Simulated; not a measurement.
# Ru4O8, a composed functional: a self-consistent calculation at fixed positions

Program: an electronic-structure code (development build), plane waves with its own PAW datasets. The cell is a slab in vacuum. It was generated, and needn't be a real material.

## Input

Lengths are in Å, energies in eV and positions fractional. Keys for the starting density, mixing and convergence are left out.

```yaml
crystal:
  lattice:
    - [7.005532, 0.0, 0.0]
    - [3.512006, -6.054365, 0.0]
    - [0.0, 0.0, 19.02183721]
  atoms:
    - { symbol: Ru, position: [0.171607, 0.166906, 0.50307014] }
    - { symbol: Ru, position: [0.159182, 0.667394, 0.50044179] }
    - { symbol: Ru, position: [0.662953, 0.682189, 0.49884109] }
    - { symbol: Ru, position: [0.658343, 0.163509, 0.49995134] }
    - { symbol: O, position: [0.403206, 0.396569, 0.44813924] }
    - { symbol: O, position: [0.82618, 0.337785, 0.50894343] }
    - { symbol: O, position: [0.200199, 0.905788, 0.44685484] }
    - { symbol: O, position: [0.90047, 0.692522, 0.44888069] }
    - { symbol: O, position: [0.933421, 0.9296, 0.55243637] }
    - { symbol: O, position: [0.501222, 0.005525, 0.49095156] }
    - { symbol: O, position: [0.138031, 0.429134, 0.55213608] }
    - { symbol: O, position: [0.431719, 0.640694, 0.55314516] }
kpoints:
  mp_grid: { grid: [3, 3, 1], shift: [0.5, 0.0, 0.0] }
magnetization:
  spin_polarized: false
scf:
  occupations: { method: fermi_dirac }
  lower_state_search: "off"
hamiltonian:
  pseudopotentials: { kind: paw }
  xc: { exchange: slater, correlation: pbe }
efield:
  axis: 3
  dipole_correction: true
  amplitude: 0.092
basis:
  ecutwfc: 420
```

## Result

- Free energy: -27194.1723 eV per cell, -2266.1810 eV per atom (its zero depends on the PAW datasets)
- Energy extrapolated to zero smearing: -27193.8358 eV per cell
- Valence electrons: 112
- k-points at the start of the run: 5
- Spin: not polarised

Electrons near each atom are the smooth valence density's integral over a sphere (radii in Å: Ru 1.40, O 0.95). The spheres may overlap, only waves up to 11 Å⁻¹ are summed, and the values aren't ionic charges.

| Atom | Electrons |
|---|---|
| Ru 1 | 15.02 |
| Ru 2 | 15.32 |
| Ru 3 | 15.08 |
| Ru 4 | 15.12 |
| O 5 | 5.46 |
| O 6 | 5.51 |
| O 7 | 5.42 |
| O 8 | 5.50 |
| O 9 | 5.45 |
| O 10 | 5.66 |
| O 11 | 5.48 |
| O 12 | 5.41 |

Long-wave Fourier components of the smooth valence density, as its integral over the cell times exp(-iG·r), in electrons:

| h k l | d, Å | Re | Im |
|---|---|---|---|
| 0 0 1 | 19.022 | -109 | 0.26 |
| 0 0 2 | 9.511 | 99.1 | -0.48 |
| 0 0 3 | 6.341 | -85.0 | 0.65 |
| 1 1 0 | 6.068 | -0.21 | 5.96 |
| 1 0 0 | 6.060 | 1.60 | -5.00 |
| 0 1 0 | 6.054 | -1.25 | 5.11 |
| 1 1 1 | 5.781 | 1.14 | -4.36 |
| 1 1 -1 | 5.781 | -0.13 | -6.54 |
| 1 0 1 | 5.774 | -1.60 | 5.70 |
| 1 0 -1 | 5.774 | -1.04 | 3.14 |
| 0 1 1 | 5.769 | 1.68 | -5.53 |
| 0 1 -1 | 5.769 | 0.27 | -3.58 |
| 1 1 2 | 5.115 | -2.53 | 1.95 |
| 1 1 -2 | 5.115 | -0.10 | 6.05 |

This state isn't known to be the ground state.
